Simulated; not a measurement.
# SrSi2Hg2, r2SCAN: a self-consistent calculation at fixed positions

Program: an electronic-structure code (development build), plane waves with its own PAW datasets. The cell is a known structure type with other elements put in, at an estimated volume. It was generated, and needn't be a real material.

## Input

Lengths are in Å, energies in eV and positions fractional. Keys for the starting density, mixing and convergence are left out.

```yaml
crystal:
  lattice:
    - [0.0, 4.517269, 0.0]
    - [4.517269, 0.0, 0.0]
    - [2.258634, 2.258634, -5.760508]
  atoms:
    - { symbol: Sr, position: [0.0, 0.0, 0.0] }
    - { symbol: Si, position: [0.391, 0.391, 0.218] }
    - { symbol: Si, position: [0.609, 0.609, 0.782] }
    - { symbol: Hg, position: [0.75, 0.25, 0.5] }
    - { symbol: Hg, position: [0.25, 0.75, 0.5] }
kpoints:
  mp_grid: { grid: [4, 4, 3], shift: [0.0, 0.0, 0.5] }
magnetization:
  spin_polarized: false
scf:
  occupations: { method: fermi_dirac }
  lower_state_search: "off"
hamiltonian:
  pseudopotentials: { kind: paw }
  xc: r2scan
basis:
  ecutwfc: 500
```

## Result

- Free energy: -32489.6134 eV per cell, -6497.9227 eV per atom (its zero depends on the PAW datasets)
- Energy extrapolated to zero smearing: -32489.5852 eV per cell
- Valence electrons: 58
- k-points at the start of the run: 17
- Spin: not polarised

Electrons near each atom are the smooth valence density's integral over a sphere (radii in Å: Sr 1.40, Si 1.40, Hg 1.40). The spheres may overlap, only waves up to 11 Å⁻¹ are summed, and the values aren't ionic charges.

| Atom | Electrons |
|---|---|
| Sr 1 | 7.99 |
| Si 2 | 3.18 |
| Si 3 | 3.18 |
| Hg 4 | 18.67 |
| Hg 5 | 18.67 |

Long-wave Fourier components of the smooth valence density, as its integral over the cell times exp(-iG·r), in electrons:

| h k l | d, Å | Re | Im |
|---|---|---|---|
| 0 0 1 | 5.761 | -25.9 | 0.00 |
| 0 1 0 | 4.206 | 3.02 | 0.00 |
| 0 1 1 | 4.206 | 3.03 | 0.00 |
| 1 0 0 | 4.206 | 3.02 | 0.00 |
| 1 0 1 | 4.206 | 3.03 | 0.00 |
| 1 1 1 | 3.194 | -19.0 | 0.00 |
| 1 -1 0 | 3.194 | -19.0 | 0.00 |
| 0 1 2 | 2.926 | 5.34 | 0.00 |
| 1 0 2 | 2.926 | 5.34 | 0.00 |
| 0 1 -1 | 2.926 | 5.34 | 0.00 |
| 1 0 -1 | 2.926 | 5.34 | 0.00 |
| 0 0 2 | 2.880 | 26.7 | 0.00 |
| 1 1 0 | 2.793 | 28.1 | 0.00 |
| 1 1 2 | 2.793 | 28.0 | 0.00 |

This state isn't known to be the ground state.
